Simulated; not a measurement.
# Sr2MnO4, r2SCAN: a self-consistent calculation at fixed positions

Program: an electronic-structure code (development build), plane waves with its own PAW datasets. The cell is strained, with displaced atoms. It was generated, and needn't be a real material.

## Input

Lengths are in Å, energies in eV and positions fractional. Keys for the starting density, mixing and convergence are left out.

```yaml
crystal:
  lattice:
    - [-0.059352, 3.990661, -0.132644]
    - [3.67482, -0.059352, 0.034691]
    - [1.750499, 2.184498, -6.417456]
  atoms:
    - { symbol: Sr, position: [0.366669, 0.402565, 0.265352] }
    - { symbol: Sr, position: [0.614802, 0.643981, 0.739799] }
    - { symbol: Mn, position: [0.970335, 0.069507, 0.968223] }
    - { symbol: O, position: [0.462522, 0.090654, 0.960071] }
    - { symbol: O, position: [0.998724, 0.475828, 0.004373] }
    - { symbol: O, position: [0.151338, 0.179029, 0.66062] }
    - { symbol: O, position: [0.821628, 0.813801, 0.330136] }
kpoints:
  mp_grid: { grid: [5, 5, 3], shift: [0.0, 0.0, 0.0] }
magnetization:
  spin_polarized: false
scf:
  occupations: { method: fermi_dirac }
  lower_state_search: "off"
hamiltonian:
  pseudopotentials: { kind: paw }
  xc: r2scan
basis:
  ecutwfc: 500
```

## Result

- Free energy: -13293.0513 eV per cell, -1899.0073 eV per atom (its zero depends on the PAW datasets)
- Energy extrapolated to zero smearing: -13292.9546 eV per cell
- Valence electrons: 59
- k-points at the start of the run: 38
- Spin: not polarised

Electrons near each atom are the smooth valence density's integral over a sphere (radii in Å: Sr 1.40, Mn 1.40, O 0.95). The spheres may overlap, only waves up to 11 Å⁻¹ are summed, and the values aren't ionic charges.

| Atom | Electrons |
|---|---|
| Sr 1 | 8.10 |
| Sr 2 | 8.27 |
| Mn 3 | 16.07 |
| O 4 | 5.79 |
| O 5 | 5.90 |
| O 6 | 5.62 |
| O 7 | 5.56 |

Long-wave Fourier components of the smooth valence density, as the integral over the cell of the density times exp(-iG·r), in electrons:

| h k l | d, Å | Re | Im |
|---|---|---|---|
| 0 0 1 | 6.357 | 17.2 | 3.76 |
| 1 0 1 | 3.875 | 8.48 | 2.01 |
| 1 0 0 | 3.730 | 8.13 | 1.03 |
| 0 1 0 | 3.545 | 5.61 | -6.89 |
| 0 1 1 | 3.513 | 9.61 | -3.41 |
| 0 0 2 | 3.179 | 4.01 | 6.21 |
| 1 0 2 | 3.005 | 8.17 | 1.27 |
| 1 0 -1 | 2.810 | 7.55 | 0.09 |
| 0 1 -1 | 2.799 | 4.31 | -10.6 |
| 0 1 2 | 2.753 | 8.10 | -3.03 |
| 1 -1 0 | 2.741 | 17.3 | 5.43 |
| 1 1 1 | 2.660 | 17.3 | -0.41 |
| 1 -1 1 | 2.573 | -4.95 | 3.43 |
| 1 1 2 | 2.483 | -3.49 | -0.12 |

This state isn't known to be the ground state. Spin polarisation was switched off, and a magnetic state may lie much lower.
